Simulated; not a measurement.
# S8Cu4La4, r2SCAN: a self-consistent calculation at fixed positions

Program: an electronic-structure code (development build), plane waves with its own PAW datasets. The cell matches entry 2107253 of the Crystallography Open Database, at 0.997 times its volume per atom.

## Input

Lengths are in Å, energies in eV and positions fractional. Keys for the starting density, mixing and convergence are left out.

```yaml
crystal:
  lattice:
    - [8.84027637, 0.0, 0.0]
    - [0.0, 7.31777878, 0.0]
    - [-4.64413714, 0.0, 5.14518271]
  atoms:
    - { symbol: S, position: [0.5877, 0.228, 0.5858] }
    - { symbol: S, position: [0.4123, 0.728, 0.9142] }
    - { symbol: S, position: [0.4123, 0.772, 0.4142] }
    - { symbol: S, position: [0.5877, 0.272, 0.0858] }
    - { symbol: S, position: [0.0858, 0.3822, 0.3062] }
    - { symbol: S, position: [0.9142, 0.8822, 0.1938] }
    - { symbol: S, position: [0.9142, 0.6178, 0.6938] }
    - { symbol: S, position: [0.0858, 0.1178, 0.8062] }
    - { symbol: Cu, position: [0.91, 0.1523, 0.9795] }
    - { symbol: Cu, position: [0.09, 0.6523, 0.5205] }
    - { symbol: Cu, position: [0.09, 0.8477, 0.0205] }
    - { symbol: Cu, position: [0.91, 0.3477, 0.4795] }
    - { symbol: La, position: [0.307, 0.0546, 0.6094] }
    - { symbol: La, position: [0.693, 0.5546, 0.8906] }
    - { symbol: La, position: [0.693, 0.9454, 0.3906] }
    - { symbol: La, position: [0.307, 0.4454, 0.1094] }
kpoints:
  mp_grid: { grid: [3, 3, 4], shift: [0.0, 0.0, 0.0] }
magnetization:
  spin_polarized: false
scf:
  occupations: { method: fermi_dirac }
  lower_state_search: "off"
hamiltonian:
  pseudopotentials: { kind: paw }
  xc: r2scan
basis:
  ecutwfc: 500
```

## Result

- Free energy: -58857.2085 eV per cell, -3678.5755 eV per atom (its zero depends on the PAW datasets)
- Energy extrapolated to zero smearing: -58857.2084 eV per cell
- Valence electrons: 168
- k-points at the start of the run: 14
- Spin: not polarised

Electrons near each atom are the smooth valence density's integral over a sphere (radii in Å: S 1.32, Cu 1.40, La 1.40). The spheres may overlap, only waves up to 11 Å⁻¹ are summed, and the values aren't ionic charges.

| Atom | Electrons |
|---|---|
| S 1 | 5.47 |
| S 2 | 5.47 |
| S 3 | 5.47 |
| S 4 | 5.47 |
| S 5 | 5.45 |
| S 6 | 5.45 |
| S 7 | 5.45 |
| S 8 | 5.45 |
| Cu 9 | 18.58 |
| Cu 10 | 18.58 |
| Cu 11 | 18.58 |
| Cu 12 | 18.58 |
| La 13 | 8.15 |
| La 14 | 8.15 |
| La 15 | 8.15 |
| La 16 | 8.15 |

Long-wave Fourier components of the smooth valence density, as its integral over the cell times exp(-iG·r), in electrons:

| h k l | d, Å | Re | Im |
|---|---|---|---|
| 1 0 0 | 6.562 | 48.2 | 0.00 |
| 1 1 -1 | 5.001 | 26.8 | 0.00 |
| 1 -1 -1 | 5.001 | 26.8 | 0.00 |
| 1 1 0 | 4.886 | 24.1 | 0.00 |
| 1 -1 0 | 4.886 | -24.1 | 0.00 |
| 0 1 1 | 4.209 | 21.5 | 0.00 |
| 0 1 -1 | 4.209 | 21.5 | 0.00 |
| 2 1 -1 | 3.781 | 31.6 | 0.00 |
| 2 -1 -1 | 3.781 | 31.6 | 0.00 |
| 0 2 0 | 3.659 | -17.3 | 0.00 |
| 2 0 -2 | 3.425 | 25.0 | 0.00 |
| 2 0 0 | 3.281 | 23.4 | 0.00 |
| 1 0 -2 | 3.245 | 50.2 | 0.00 |
| 1 2 -1 | 3.227 | 22.9 | 0.00 |

This state isn't known to be the ground state.
